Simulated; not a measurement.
# K2PtS2, a composed functional: a self-consistent calculation at fixed positions

Program: an electronic-structure code (development build), plane waves with its own PAW datasets. The cell is strained, with displaced atoms. It was generated, and needn't be a real material.

## Input

Lengths are in Å, energies in eV and positions fractional. Keys for the starting density, mixing and convergence are left out.

```yaml
crystal:
  lattice:
    - [-0.097731, 0.012818, 3.755731]
    - [4.833423, -3.509931, 1.737685]
    - [4.855593, 3.409929, -1.992767]
  atoms:
    - { symbol: K, position: [0.497527, 0.708622, 0.722952] }
    - { symbol: K, position: [0.533259, 0.282783, 0.308803] }
    - { symbol: Pt, position: [0.025301, 0.985099, 0.018071] }
    - { symbol: S, position: [0.735819, 0.787343, 0.183041] }
    - { symbol: S, position: [0.260707, 0.243123, 0.779273] }
kpoints:
  mp_grid: { grid: [4, 2, 2], shift: [0, 0, 0] }
magnetization:
  spin_polarized: false
scf:
  occupations: { method: fermi_dirac, width: 0.0206 }
hamiltonian:
  pseudopotentials: { kind: paw }
  xc:
    exchange: pbe
    correlation: pbe
    exx: { coeff: 0.476, omega: 0.119 }
basis:
  ecutwfc: 420
```

## Result

The hybrid ran on the mesh above. Its free energy and density were then corrected to a 5×3×3 mesh, by adding the change that a PBE run showed between the two meshes.

- Free energy: -17417.2684 eV per cell, -3483.4537 eV per atom (its zero depends on the PAW datasets)
- Valence electrons: 48
- k-points at the start of the run: 12
- Spin: not polarised

Electrons near each atom are the smooth valence density's integral over a sphere (radii in Å: K 1.40, Pt 1.40, S 1.32). The spheres may overlap, only waves up to 11 Å⁻¹ are summed, and the values aren't ionic charges.

| Atom | Electrons |
|---|---|
| K 1 | 7.86 |
| K 2 | 7.84 |
| Pt 3 | 17.20 |
| S 4 | 5.66 |
| S 5 | 5.32 |

Long-wave Fourier components of the smooth valence density, as the integral over the cell of the density times exp(-iG·r), in electrons:

| h k l | d, Å | Re | Im |
|---|---|---|---|
| 0 1 0 | 5.692 | 13.4 | 1.21 |
| 0 0 1 | 5.580 | 14.3 | -1.00 |
| 0 1 1 | 4.839 | 11.5 | 0.78 |
| 1 0 -1 | 3.561 | 7.54 | 0.19 |
| 0 1 -1 | 3.466 | 17.3 | 5.23 |
| 1 1 0 | 3.438 | 9.37 | -0.51 |
| 1 0 0 | 3.308 | 0.47 | -0.84 |
| 1 1 -1 | 3.291 | -1.17 | 0.66 |
| 0 2 1 | 2.948 | 17.0 | 0.53 |
| 0 1 2 | 2.901 | 19.1 | -2.27 |
| 0 2 0 | 2.846 | -2.98 | 2.33 |
| 1 -1 -1 | 2.805 | 19.4 | -1.63 |
| 0 0 2 | 2.790 | -1.76 | -1.53 |
| 1 0 -2 | 2.768 | 16.4 | 2.03 |

This state isn't known to be the ground state.
